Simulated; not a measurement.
# Si2Er, PBE: a self-consistent calculation at fixed positions

Program: an electronic-structure code (development build), plane waves with its own PAW datasets. The cell is a known structure type with other elements put in, then strained and with its atoms displaced. It was generated, and needn't be a real material.

## Input

Lengths are in Å, energies in eV and positions fractional. Keys for the starting density, mixing and convergence are left out.

```yaml
crystal:
  lattice:
    - [3.814439, 0.027477, 0.026057]
    - [-1.883424, 3.288567, 0.122421]
    - [0.028147, 0.168949, 4.114633]
  atoms:
    - { symbol: Si, position: [0.308624, 0.64835, 0.503236] }
    - { symbol: Si, position: [0.697144, 0.34445, 0.519741] }
    - { symbol: Er, position: [0.99132, 0.989823, 0.997992] }
kpoints:
  mp_grid: { grid: [5, 6, 5], shift: [0.5, 0.5, 0.5] }
magnetization:
  spin_polarized: false
scf:
  occupations: { method: fermi_dirac, width: 0.1223 }
  lower_state_search: "off"
hamiltonian:
  pseudopotentials: { kind: paw }
  xc: pbe
basis:
  ecutwfc: 420
```

## Result

- Free energy: -13358.8294 eV per cell, -4452.9431 eV per atom (its zero depends on the PAW datasets)
- Energy extrapolated to zero smearing: -13358.5237 eV per cell
- Valence electrons: 30
- k-points at the start of the run: 75
- Spin: not polarised

Electrons near each atom are the smooth valence density's integral over a sphere (radii in Å: Si 1.40, Er 1.40). The spheres may overlap, only waves up to 11 Å⁻¹ are summed, and the values aren't ionic charges.

| Atom | Electrons |
|---|---|
| Si 1 | 4.00 |
| Si 2 | 4.00 |
| Er 3 | 20.17 |

Long-wave Fourier components of the smooth valence density, as its integral over the cell times exp(-iG·r), in electrons:

| h k l | d, Å | Re | Im |
|---|---|---|---|
| 0 0 1 | 4.104 | 13.1 | 0.53 |
| 1 0 0 | 3.320 | 14.5 | 0.87 |
| 0 1 0 | 3.294 | 13.7 | 0.95 |
| 1 -1 0 | 3.281 | 13.8 | -0.08 |
| 0 1 1 | 2.678 | 14.4 | 0.98 |
| 1 0 1 | 2.650 | 13.7 | 0.86 |
| 1 -1 -1 | 2.601 | 13.9 | -0.27 |
| 1 -1 1 | 2.526 | 13.5 | -0.04 |
| 1 0 -1 | 2.518 | 13.1 | 0.55 |
| 0 1 -1 | 2.472 | 13.1 | 0.70 |
| 0 0 2 | 2.052 | 10.7 | 0.23 |
| 1 1 0 | 1.914 | 9.51 | 1.15 |
| 2 -1 0 | 1.907 | 9.50 | 0.45 |
| 1 -2 0 | 1.892 | 9.42 | -0.69 |

This state isn't known to be the ground state.
